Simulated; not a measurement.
# As4Bi6, PBE: a self-consistent calculation at fixed positions

Program: an electronic-structure code (development build), plane waves with its own PAW datasets. The cell is a known structure type with other elements put in, at an estimated volume. It was generated, and needn't be a real material.

## Input

Lengths are in Å, energies in eV and positions fractional. Keys for the starting density, mixing and convergence are left out.

```yaml
crystal:
  lattice:
    - [0.0, 4.015695, 0.0]
    - [7.17114, -2.007847, 0.0]
    - [0.880248, 0.0, -9.849385]
  atoms:
    - { symbol: As, position: [0.2026, 0.4052, 0.8592] }
    - { symbol: As, position: [0.7974, 0.5948, 0.1408] }
    - { symbol: As, position: [0.6133, 0.2266, 0.5594] }
    - { symbol: As, position: [0.3867, 0.7734, 0.4406] }
    - { symbol: Bi, position: [0.0289, 0.0578, 0.7132] }
    - { symbol: Bi, position: [0.9711, 0.9422, 0.2868] }
    - { symbol: Bi, position: [0.7777, 0.5554, 0.661] }
    - { symbol: Bi, position: [0.2223, 0.4446, 0.339] }
    - { symbol: Bi, position: [0.3744, 0.7488, 0.9645] }
    - { symbol: Bi, position: [0.6256, 0.2512, 0.0355] }
kpoints:
  mp_grid: { grid: [5, 3, 2], shift: [0.0, 0.0, 0.5] }
magnetization:
  spin_polarized: false
scf:
  occupations: { method: gaussian, width: 0.0379 }
  lower_state_search: "off"
hamiltonian:
  pseudopotentials: { kind: paw }
  xc: pbe
basis:
  ecutwfc: 420
```

## Result

- Free energy: -93801.8719 eV per cell, -9380.1872 eV per atom (its zero depends on the PAW datasets)
- Energy extrapolated to zero smearing: -93801.8696 eV per cell
- Valence electrons: 150
- k-points at the start of the run: 15
- Spin: not polarised

Electrons near each atom are the smooth valence density's integral over a sphere (radii in Å: As 1.40, Bi 1.40). The spheres may overlap, only waves up to 11 Å⁻¹ are summed, and the values aren't ionic charges.

| Atom | Electrons |
|---|---|
| As 1 | 14.07 |
| As 2 | 14.07 |
| As 3 | 14.04 |
| As 4 | 14.04 |
| Bi 5 | 12.79 |
| Bi 6 | 12.79 |
| Bi 7 | 12.79 |
| Bi 8 | 12.79 |
| Bi 9 | 12.80 |
| Bi 10 | 12.80 |

Long-wave Fourier components of the smooth valence density, as its integral over the cell times exp(-iG·r), in electrons:

| h k l | d, Å | Re | Im |
|---|---|---|---|
| 0 0 1 | 9.849 | -2.53 | 0.00 |
| 0 1 0 | 7.143 | -19.1 | 0.00 |
| 0 1 1 | 6.044 | 6.37 | 0.00 |
| 0 1 -1 | 5.552 | -27.5 | 0.00 |
| 0 0 2 | 4.925 | 3.79 | 0.00 |
| 0 1 2 | 4.234 | -11.4 | 0.00 |
| 0 1 -2 | 3.896 | 6.18 | 0.00 |
| 1 -1 0 | 3.866 | -1.82 | 0.00 |
| 1 0 0 | 3.866 | -1.83 | 0.00 |
| 1 -1 -1 | 3.628 | 2.98 | 0.00 |
| 1 0 1 | 3.628 | 2.96 | 0.00 |
| 0 2 0 | 3.571 | -3.61 | 0.00 |
| 1 0 -1 | 3.570 | -0.61 | 0.00 |
| 1 -1 1 | 3.570 | -0.60 | 0.00 |

This state isn't known to be the ground state.
